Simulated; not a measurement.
# S2TaCu, a composed functional: a self-consistent calculation at fixed positions

Program: an electronic-structure code (development build), plane waves with its own PAW datasets. The cell is a known structure type with other elements put in, at an estimated volume. It was generated, and needn't be a real material.

## Input

Lengths are in Å, energies in eV and positions fractional. Keys for the starting density, mixing and convergence are left out.

```yaml
crystal:
  lattice:
    - [3.62098138, 0.0, 0.0]
    - [-1.81049069, 3.13586394, 0.0]
    - [-1.81049069, 1.04528798, 6.38203554]
  atoms:
    - { symbol: S, position: [0.0, 0.0, 0.0] }
    - { symbol: S, position: [0.13, 0.87, 0.39] }
    - { symbol: Ta, position: [0.74, 0.26, 0.22] }
    - { symbol: Cu, position: [0.26, 0.74, 0.78], spin: 1.0 }
kpoints:
  mp_grid: { grid: [4, 4, 2], shift: [0, 0, 0] }
magnetization:
  spin_polarized: true
scf:
  occupations: { method: fermi_dirac }
hamiltonian:
  pseudopotentials: { kind: paw }
  xc: { exchange: pbesol, correlation: pbesol, exx: { coeff: 0.147 } }
basis:
  ecutwfc: 420
```

## Result

The hybrid ran on the mesh above. Its free energy and density were then corrected to a 6×6×3 mesh, by adding the change that a PBEsol run showed between the two meshes.

- Free energy: -18198.0115 eV per cell, -4549.5029 eV per atom (its zero depends on the PAW datasets)
- Valence electrons: 44
- k-points at the start of the run: 14
- Spin: collinear, with every site's spin moment under 0.01 μB

Electrons near each atom are the smooth valence density's integral over a sphere (radii in Å: S 1.32, Ta 1.40, Cu 1.40). The spheres may overlap, only waves up to 11 Å⁻¹ are summed, and the values aren't ionic charges.

| Atom | Electrons |
|---|---|
| S 1 | 5.62 |
| S 2 | 5.79 |
| Ta 3 | 11.47 |
| Cu 4 | 18.30 |

Long-wave Fourier components of the smooth valence density, as its integral over the cell times exp(-iG·r), in electrons:

| h k l | d, Å | Re | Im |
|---|---|---|---|
| 0 0 1 | 6.382 | 6.46 | 3.57 |
| 0 0 2 | 3.191 | -17.0 | 5.74 |
| 0 1 0 | 3.095 | 3.30 | 9.98 |
| 1 0 0 | 3.095 | 3.30 | -9.98 |
| 1 -1 -1 | 3.095 | 3.30 | 9.98 |
| 0 1 1 | 2.980 | -18.5 | -1.57 |
| 1 0 -1 | 2.980 | -18.5 | 1.57 |
| 1 -1 0 | 2.980 | -18.5 | -1.57 |
| 0 1 -1 | 2.623 | 18.5 | 1.79 |
| 1 0 1 | 2.623 | 18.5 | -1.79 |
| 1 -1 -2 | 2.623 | 18.5 | 1.79 |
| 0 1 2 | 2.426 | -4.89 | -6.51 |
| 1 0 -2 | 2.426 | -4.89 | 6.51 |
| 1 -1 1 | 2.426 | -4.89 | -6.51 |

This state isn't known to be the ground state.
